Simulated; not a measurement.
# SiIr, LDA with spin-orbit coupling: a self-consistent calculation at fixed positions

Program: an electronic-structure code (development build), plane waves with its own PAW datasets. The cell is a known structure type with other elements put in, at an estimated volume. It was generated, and needn't be a real material.

## Input

Lengths are in Å, energies in eV and positions fractional. Keys for the starting density, mixing and convergence are left out.

```yaml
crystal:
  lattice:
    - [2.91710924, 0.0, 0.0]
    - [0.0, 2.91710924, 0.0]
    - [0.0, 0.0, 2.91710924]
  atoms:
    - { symbol: Si, position: [0.0, 0.0, 0.0] }
    - { symbol: Ir, position: [0.5, 0.5, 0.5], spin: 1, spin_axis: [0.0, 0.0, 1.0] }
kpoints:
  mp_grid: { grid: [6, 6, 6], shift: [0.5, 0.5, 0.5] }
magnetization:
  noncollinear: true
  spin_orbit: true
scf:
  occupations: { method: fermi_dirac, width: 0.0203 }
hamiltonian:
  pseudopotentials: { kind: paw_fr }
  xc: lda
basis:
  ecutwfc: 420
```

## Result

- Free energy: -12303.2005 eV per cell, -6151.6003 eV per atom (its zero depends on the PAW datasets)
- Energy extrapolated to zero smearing: -12303.1977 eV per cell
- Valence electrons: 21
- k-points at the start of the run: 18
- Spin: spinor wavefunctions
- Total spin moment of the cell: about (0.0, 0.0, 0.1) μB

Electrons near each atom are the smooth valence density's integral over a sphere (radii in Å: Si 1.40, Ir 1.40). The spheres may overlap, only waves up to 11 Å⁻¹ are summed, and the values aren't ionic charges. The spin moments are the program's own, under a smooth weight round each atom that overlaps its neighbours', so an atom can show some of a neighbour's spin and they needn't add up to the total.

| Atom | Electrons | Spin moment (x, y, z), μB |
|---|---|---|
| Si 1 | 4.11 | 0.00, 0.00, 0.01 |
| Ir 2 | 16.47 | 0.00, 0.00, 0.04 |

Long-wave Fourier components of the smooth valence density, as the integral over the cell of the density times exp(-iG·r), in electrons:

| h k l | d, Å | Re | Im |
|---|---|---|---|
| 0 0 1 | 2.917 | -8.70 | 0.00 |
| 0 1 0 | 2.917 | -8.70 | 0.00 |
| 1 0 0 | 2.917 | -8.70 | 0.00 |
| 0 1 1 | 2.063 | 6.07 | 0.00 |
| 0 1 -1 | 2.063 | 6.07 | 0.00 |
| 1 0 1 | 2.063 | 6.07 | 0.00 |
| 1 0 -1 | 2.063 | 6.07 | 0.00 |
| 1 1 0 | 2.063 | 6.07 | 0.00 |
| 1 -1 0 | 2.063 | 6.07 | 0.00 |
| 1 1 1 | 1.684 | -4.07 | 0.00 |
| 1 1 -1 | 1.684 | -4.07 | 0.00 |
| 1 -1 1 | 1.684 | -4.07 | 0.00 |
| 1 -1 -1 | 1.684 | -4.07 | 0.00 |
| 0 0 2 | 1.459 | 2.40 | 0.00 |

This state isn't known to be the ground state.
